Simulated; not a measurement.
# BeF2, PBEsol: a self-consistent calculation at fixed positions

Program: an electronic-structure code (development build), plane waves with its own PAW datasets. The cell is a known structure type with other elements put in, then strained and with its atoms displaced. It was generated, and needn't be a real material.

## Input

Lengths are in Å, energies in eV and positions fractional. Keys for the starting density, mixing and convergence are left out.

```yaml
crystal:
  lattice:
    - [0.007899, 2.374232, 2.372337]
    - [2.377027, 0.004593, 2.375643]
    - [2.37774, 2.378252, 0.003879]
  atoms:
    - { symbol: Be, position: [0.050321, 0.97894, 0.988354] }
    - { symbol: F, position: [0.243578, 0.355611, 0.199674] }
    - { symbol: F, position: [0.791174, 0.693905, 0.752086] }
kpoints:
  mp_grid: { grid: [7, 7, 7], shift: [0.0, 0.5, 0.5] }
magnetization:
  spin_polarized: false
scf:
  occupations: { method: fermi_dirac, width: 0.0195 }
  lower_state_search: "off"
hamiltonian:
  pseudopotentials: { kind: paw }
  xc: pbesol
basis:
  ecutwfc: 420
```

## Result

- Free energy: -1692.2016 eV per cell, -564.0672 eV per atom (its zero depends on the PAW datasets)
- Energy extrapolated to zero smearing: -1692.2016 eV per cell
- Valence electrons: 16
- k-points at the start of the run: 172
- Spin: not polarised

Electrons near each atom are the smooth valence density's integral over a sphere (radii in Å: Be 1.31, F 0.96). The spheres may overlap, only waves up to 11 Å⁻¹ are summed, and the values aren't ionic charges.

| Atom | Electrons |
|---|---|
| Be 1 | 1.93 |
| F 2 | 6.75 |
| F 3 | 6.72 |

Long-wave Fourier components of the smooth valence density, as its integral over the cell times exp(-iG·r), in electrons:

| h k l | d, Å | Re | Im |
|---|---|---|---|
| 1 1 1 | 2.747 | 2.23 | -0.24 |
| 0 0 1 | 2.741 | 1.92 | 0.26 |
| 0 1 0 | 2.740 | -4.80 | 0.84 |
| 1 0 0 | 2.734 | 1.75 | -0.26 |
| 1 0 1 | 2.374 | -8.83 | -0.45 |
| 0 1 1 | 2.373 | -8.75 | 0.10 |
| 1 1 0 | 2.372 | -8.38 | 2.31 |
| 1 1 2 | 1.681 | 6.35 | 0.24 |
| 1 2 1 | 1.680 | 4.62 | -1.27 |
| 2 1 1 | 1.678 | 6.17 | -1.40 |
| 0 1 -1 | 1.678 | 4.66 | -1.48 |
| 1 -1 0 | 1.675 | 4.93 | 0.24 |
| 1 0 -1 | 1.675 | 6.10 | -1.63 |
| 1 2 2 | 1.434 | -2.55 | 0.30 |

This state isn't known to be the ground state.
